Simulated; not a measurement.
# TiNaO2, a composed functional: a self-consistent calculation at fixed positions

Program: an electronic-structure code (development build), plane waves with its own PAW datasets. The cell is a known structure type with other elements put in, at an estimated volume. It was generated, and needn't be a real material.

## Input

Lengths are in Å, energies in eV and positions fractional. Keys for the starting density, mixing and convergence are left out.

```yaml
crystal:
  lattice:
    - [1.527314, 2.645384, 0.0]
    - [-1.527314, 2.645384, 0.0]
    - [0.0, -1.763586, 5.563614]
  atoms:
    - { symbol: Ti, position: [0.5, 0.5, 0.5], spin: 1.0 }
    - { symbol: Na, position: [0.0, 0.0, 0.0] }
    - { symbol: O, position: [0.235, 0.235, 0.705] }
    - { symbol: O, position: [0.765, 0.765, 0.295] }
kpoints:
  mp_grid: { grid: [7, 7, 3], shift: [0, 0, 0] }
magnetization:
  spin_polarized: true
scf:
  occupations: { method: fermi_dirac, width: 0.0313 }
hamiltonian:
  pseudopotentials: { kind: paw }
  xc:
    exchange: pbe
    correlation: pbe
    exx: { coeff: 0.348, omega: 0.166 }
basis:
  ecutwfc: 420
```

## Result

- Free energy: -5125.3242 eV per cell, -1281.3311 eV per atom (its zero depends on the PAW datasets)
- Energy extrapolated to zero smearing: -5125.3242 eV per cell
- Valence electrons: 33
- k-points at the start of the run: 44
- Spin: collinear
- Total spin moment of the cell: about 1.0 μB

Electrons near each atom are the smooth valence density's integral over a sphere (radii in Å: Ti 1.40, Na 1.40, O 0.95). The spheres may overlap, only waves up to 11 Å⁻¹ are summed, and the values aren't ionic charges. The spin moments are the program's own, from other spheres that don't overlap.

| Atom | Electrons | Spin moment, μB |
|---|---|---|
| Ti 1 | 11.25 | 0.73 |
| Na 2 | 8.45 | 0.00 |
| O 3 | 5.77 | 0.01 |
| O 4 | 5.77 | 0.01 |

Long-wave Fourier components of the smooth valence density, as its integral over the cell times exp(-iG·r), in electrons:

| h k l | d, Å | Re | Im |
|---|---|---|---|
| 0 0 1 | 5.564 | -5.10 | 0.00 |
| 0 0 2 | 2.782 | 5.78 | 0.00 |
| 0 1 0 | 2.613 | 0.59 | 0.00 |
| 1 0 0 | 2.613 | 0.59 | 0.00 |
| 1 1 -1 | 2.613 | 0.59 | 0.00 |
| 0 1 -1 | 2.522 | 4.58 | 0.00 |
| 1 1 0 | 2.522 | 4.58 | 0.00 |
| 1 0 -1 | 2.522 | 4.58 | 0.00 |
| 1 1 -2 | 2.234 | 17.9 | 0.00 |
| 0 1 1 | 2.234 | 17.9 | 0.00 |
| 1 0 1 | 2.234 | 17.9 | 0.00 |
| 0 1 -2 | 2.073 | 3.39 | 0.00 |
| 1 0 -2 | 2.073 | 3.39 | 0.00 |
| 1 1 1 | 2.073 | 3.39 | 0.00 |

This state isn't known to be the ground state.
